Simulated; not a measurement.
# ZrTe4Ag2Cs2Pd, a composed functional: a self-consistent calculation at fixed positions

Program: an electronic-structure code (development build), plane waves with its own PAW datasets. The cell is a crystal's, with a point defect. It was generated, and needn't be a real material.

## Input

Lengths are in Å, energies in eV and positions fractional. Keys for the starting density, mixing and convergence are left out.

```yaml
crystal:
  lattice:
    - [6.61574, 0.036067, -0.011043]
    - [3.265851, -7.713392, 0.008128]
    - [0.01106, 0.011734, -6.572465]
  atoms:
    - { symbol: Zr, position: [0.010812, 0.974398, 0.032139] }
    - { symbol: Te, position: [0.126584, 0.190349, 0.260714] }
    - { symbol: Te, position: [0.881364, 0.768765, 0.232072] }
    - { symbol: Te, position: [0.381397, 0.799922, 0.773038] }
    - { symbol: Te, position: [0.617697, 0.199544, 0.767765] }
    - { symbol: Ag, position: [0.945177, 0.002592, 0.526903] }
    - { symbol: Ag, position: [0.504201, 0.032357, 0.970176] }
    - { symbol: Cs, position: [0.508831, 0.476041, 0.260548] }
    - { symbol: Cs, position: [0.033584, 0.506728, 0.736085] }
    - { symbol: Pd, position: [0.558237, 0.03539, 0.435136] }
kpoints:
  mp_grid: { grid: [3, 3, 3], shift: [0.5, 0.0, 0.5] }
magnetization:
  spin_polarized: false
scf:
  occupations: { method: fermi_dirac, width: 0.0161 }
  lower_state_search: "off"
hamiltonian:
  pseudopotentials: { kind: paw }
  xc: { exchange: { pbe: 0.42, b88: 0.58 }, correlation: lyp }
basis:
  ecutwfc: 420
```

## Result

- Free energy: -65684.1755 eV per cell, -6568.4175 eV per atom (its zero depends on the PAW datasets)
- Energy extrapolated to zero smearing: -65684.1755 eV per cell
- Valence electrons: 150
- k-points at the start of the run: 14
- Spin: not polarised

Electrons near each atom are the smooth valence density's integral over a sphere (radii in Å: Zr 1.40, Te 1.40, Ag 1.40, Cs 1.40, Pd 1.40). The spheres may overlap, only waves up to 11 Å⁻¹ are summed, and the values aren't ionic charges.

| Atom | Electrons |
|---|---|
| Zr 1 | 10.08 |
| Te 2 | 14.24 |
| Te 3 | 14.30 |
| Te 4 | 14.18 |
| Te 5 | 14.46 |
| Ag 6 | 18.14 |
| Ag 7 | 18.37 |
| Cs 8 | 6.68 |
| Cs 9 | 6.68 |
| Pd 10 | 17.30 |

Long-wave Fourier components of the smooth valence density, as its integral over the cell times exp(-iG·r), in electrons:

| h k l | d, Å | Re | Im |
|---|---|---|---|
| 0 1 0 | 7.731 | 63.4 | -5.74 |
| 0 0 1 | 6.572 | -2.07 | -2.49 |
| 1 0 0 | 6.106 | -7.01 | 9.71 |
| 1 1 0 | 6.058 | -6.23 | 20.1 |
| 0 1 -1 | 5.016 | -3.00 | 4.62 |
| 0 1 1 | 4.999 | -4.53 | 3.92 |
| 1 0 1 | 4.484 | -9.00 | -31.0 |
| 1 0 -1 | 4.464 | -13.0 | 13.2 |
| 1 1 1 | 4.458 | -9.38 | 8.15 |
| 1 1 -1 | 4.451 | -8.84 | -21.8 |
| 1 -1 0 | 4.087 | -7.89 | -0.36 |
| 1 2 0 | 4.045 | -0.24 | 15.6 |
| 0 2 0 | 3.865 | 18.4 | -14.1 |
| 1 -1 1 | 3.478 | -14.0 | -51.6 |

This state isn't known to be the ground state.
